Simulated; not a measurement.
# F2, a composed functional: a self-consistent calculation at fixed positions

Program: an electronic-structure code (development build), plane waves with its own PAW datasets. The system is an isolated atom, molecule or cluster in a periodic box.

## Input

Lengths are in Å, energies in eV and positions fractional. Keys for the starting density, mixing and convergence are left out.

```yaml
crystal:
  lattice:
    - [9.457137, 0.0, 0.0]
    - [0.0, 11.183338, 0.0]
    - [0.0, 0.0, 12.453959]
  atoms:
    - { symbol: F, position: [0.539715, 0.495989, 0.805089] }
    - { symbol: F, position: [0.470095, 0.456644, 0.759479] }
kpoints:
  mp_grid: { grid: [1, 1, 1], shift: [0.0, 0.0, 0.0] }
magnetization:
  spin_polarized: false
scf:
  occupations: { method: cold, width: 0.057 }
  lower_state_search: "off"
hamiltonian:
  pseudopotentials: { kind: paw }
  xc: { exchange: { pbe: 0.63, rpw86: 0.37 }, correlation: pbesol }
basis:
  ecutwfc: 420
```

## Result

- Free energy: -1609.8248 eV per cell, -804.9124 eV per atom (its zero depends on the PAW datasets)
- Energy extrapolated to zero smearing: -1609.8248 eV per cell
- Valence electrons: 14
- k-points at the start of the run: 1
- Spin: not polarised

Electrons near each atom are the smooth valence density's integral over a sphere (radii in Å: F 0.96). The spheres may overlap, only waves up to 11 Å⁻¹ are summed, and the values aren't ionic charges.

| Atom | Electrons |
|---|---|
| F 1 | 8.49 |
| F 2 | 8.49 |

Long-wave Fourier components of the smooth valence density, as its integral over the cell times exp(-iG·r), in electrons:

| h k l | d, Å | Re | Im |
|---|---|---|---|
| 0 0 1 | 12.454 | 2.74 | 13.3 |
| 0 1 0 | 11.183 | -13.4 | -2.01 |
| 1 0 0 | 9.457 | -13.2 | 0.41 |
| 0 1 1 | 8.321 | -0.70 | -12.9 |
| 0 1 -1 | 8.321 | -4.64 | 12.6 |
| 1 0 1 | 7.532 | -2.88 | -12.1 |
| 1 0 -1 | 7.532 | -2.28 | 13.1 |
| 1 1 0 | 7.221 | 12.4 | 1.47 |
| 1 -1 0 | 7.221 | 13.0 | -2.37 |
| 1 1 1 | 6.247 | 0.97 | 11.4 |
| 1 1 -1 | 6.247 | 4.04 | -12.2 |
| 1 -1 1 | 6.247 | 4.74 | 11.8 |
| 1 -1 -1 | 6.247 | 0.30 | -13.1 |
| 0 0 2 | 6.227 | -11.5 | 4.94 |

This state isn't known to be the ground state.
